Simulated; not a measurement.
# Si6V10, PBE: a self-consistent calculation at fixed positions

Program: an electronic-structure code (development build), plane waves with its own PAW datasets. The cell is a slab in vacuum. It was generated, and needn't be a real material.

## Input

Lengths are in Å, energies in eV and positions fractional. Keys for the starting density, mixing and convergence are left out.

```yaml
crystal:
  lattice:
    - [7.13057, 0.0, 0.0]
    - [1.920953, -4.797811, 0.0]
    - [0.0, 0.0, 17.435253]
  atoms:
    - { symbol: Si, position: [0.998027, 0.091781, 0.08764] }
    - { symbol: Si, position: [0.008714, 0.639918, 0.096799] }
    - { symbol: Si, position: [0.503321, 0.636015, 0.040946] }
    - { symbol: Si, position: [0.160277, 0.767052, 0.288398] }
    - { symbol: Si, position: [0.529031, 0.111575, 0.154444] }
    - { symbol: Si, position: [0.833989, 0.427349, 0.279566] }
    - { symbol: V, position: [0.824362, 0.953557, 0.207458] }
    - { symbol: V, position: [0.68775, 0.020752, 0.035262] }
    - { symbol: V, position: [0.160484, 0.239573, 0.369034] }
    - { symbol: V, position: [0.263602, 0.739499, 0.151676] }
    - { symbol: V, position: [0.296143, 0.212449, 0.036117] }
    - { symbol: V, position: [0.849178, 0.949533, 0.363499] }
    - { symbol: V, position: [0.715523, 0.529149, 0.147342] }
    - { symbol: V, position: [0.170847, 0.300617, 0.19309] }
    - { symbol: V, position: [0.508484, 0.427279, 0.287703] }
    - { symbol: V, position: [0.507335, 0.903593, 0.292262] }
kpoints:
  mp_grid: { grid: [3, 4, 1], shift: [0.0, 0.5, 0.0] }
magnetization:
  spin_polarized: false
scf:
  occupations: { method: fermi_dirac }
  lower_state_search: "off"
hamiltonian:
  pseudopotentials: { kind: paw }
  xc: pbe
basis:
  ecutwfc: 420
```

## Result

- Free energy: -32930.4237 eV per cell, -2058.1515 eV per atom (its zero depends on the PAW datasets)
- Energy extrapolated to zero smearing: -32930.0420 eV per cell
- Valence electrons: 154
- k-points at the start of the run: 6
- Spin: not polarised

Electrons near each atom are the smooth valence density's integral over a sphere (radii in Å: Si 1.40, V 1.40). The spheres may overlap, only waves up to 11 Å⁻¹ are summed, and the values aren't ionic charges.

| Atom | Electrons |
|---|---|
| Si 1 | 3.69 |
| Si 2 | 3.88 |
| Si 3 | 3.29 |
| Si 4 | 3.47 |
| Si 5 | 3.85 |
| Si 6 | 3.51 |
| V 7 | 12.44 |
| V 8 | 12.10 |
| V 9 | 11.73 |
| V 10 | 12.46 |
| V 11 | 11.98 |
| V 12 | 11.87 |
| V 13 | 12.33 |
| V 14 | 12.23 |
| V 15 | 12.25 |
| V 16 | 12.12 |

Long-wave Fourier components of the smooth valence density, as its integral over the cell times exp(-iG·r), in electrons:

| h k l | d, Å | Re | Im |
|---|---|---|---|
| 0 0 1 | 17.435 | 35.3 | -111 |
| 0 0 2 | 8.718 | -31.2 | -20.6 |
| 1 0 0 | 6.620 | -7.74 | 0.89 |
| 1 0 1 | 6.189 | -7.76 | 3.48 |
| 1 0 -1 | 6.189 | -10.7 | -4.43 |
| 0 0 3 | 5.812 | 13.8 | -8.33 |
| 1 0 2 | 5.272 | 0.96 | -0.76 |
| 1 0 -2 | 5.272 | 3.25 | -4.57 |
| 1 1 0 | 4.830 | -12.8 | 10.2 |
| 0 1 0 | 4.798 | 17.5 | -9.72 |
| 1 1 1 | 4.655 | -1.30 | 7.96 |
| 1 1 -1 | 4.655 | -9.21 | 0.39 |
| 0 1 1 | 4.626 | -1.33 | -8.69 |
| 0 1 -1 | 4.626 | 2.81 | 6.09 |

This state isn't known to be the ground state.
